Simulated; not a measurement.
# F6CrHg, PBE: a self-consistent calculation at fixed positions

Program: an electronic-structure code (development build), plane waves with its own PAW datasets. The cell is strained, with displaced atoms. It was generated, and needn't be a real material.

## Input

Lengths are in Å, energies in eV and positions fractional. Keys for the starting density, mixing and convergence are left out.

```yaml
crystal:
  lattice:
    - [5.075173, 0.016694, 0.006274]
    - [-2.523129, 4.315826, -0.037979]
    - [-0.003821, -2.920084, 4.771072]
  atoms:
    - { symbol: F, position: [0.24117, 0.860469, 0.793416] }
    - { symbol: F, position: [0.92275, 0.162306, 0.783724] }
    - { symbol: F, position: [0.602461, 0.527075, 0.777139] }
    - { symbol: F, position: [0.766754, 0.13486, 0.207338] }
    - { symbol: F, position: [0.071262, 0.824013, 0.207756] }
    - { symbol: F, position: [0.372438, 0.439914, 0.208365] }
    - { symbol: Cr, position: [0.991407, 0.001128, 0.995274] }
    - { symbol: Hg, position: [0.495693, 0.995001, 0.493656] }
kpoints:
  mp_grid: { grid: [4, 5, 4], shift: [0.0, 0.5, 0.5] }
magnetization:
  spin_polarized: false
scf:
  occupations: { method: fermi_dirac }
  lower_state_search: "off"
hamiltonian:
  pseudopotentials: { kind: paw }
  xc: pbe
basis:
  ecutwfc: 420
```

## Result

- Free energy: -22039.9237 eV per cell, -2754.9905 eV per atom (its zero depends on the PAW datasets)
- Energy extrapolated to zero smearing: -22039.7532 eV per cell
- Valence electrons: 76
- k-points at the start of the run: 40
- Spin: not polarised

Electrons near each atom are the smooth valence density's integral over a sphere (radii in Å: F 0.96, Cr 1.40, Hg 1.40). The spheres may overlap, only waves up to 11 Å⁻¹ are summed, and the values aren't ionic charges.

| Atom | Electrons |
|---|---|
| F 1 | 6.69 |
| F 2 | 6.70 |
| F 3 | 6.70 |
| F 4 | 6.72 |
| F 5 | 6.69 |
| F 6 | 6.71 |
| Cr 7 | 14.89 |
| Hg 8 | 18.50 |

Long-wave Fourier components of the smooth valence density, as its integral over the cell times exp(-iG·r), in electrons:

| h k l | d, Å | Re | Im |
|---|---|---|---|
| 0 0 1 | 4.747 | 4.41 | -0.09 |
| 1 0 0 | 4.188 | -1.69 | -0.41 |
| 1 -1 0 | 4.161 | -1.54 | 0.73 |
| 0 1 -1 | 4.156 | -1.64 | -0.17 |
| 1 0 -1 | 3.747 | 27.0 | 0.48 |
| 1 -1 1 | 3.738 | 26.4 | 1.30 |
| 0 1 0 | 3.670 | 26.5 | -0.42 |
| 0 1 -2 | 2.770 | 20.1 | -0.98 |
| 1 0 1 | 2.757 | 19.7 | 0.05 |
| 1 -1 -1 | 2.745 | 18.9 | -0.25 |
| 2 -1 0 | 2.538 | 3.49 | 1.48 |
| 1 1 -1 | 2.514 | 5.10 | -0.71 |
| 1 -2 1 | 2.499 | 4.76 | 1.60 |
| 1 -1 2 | 2.397 | -3.90 | -0.75 |

This state isn't known to be the ground state.
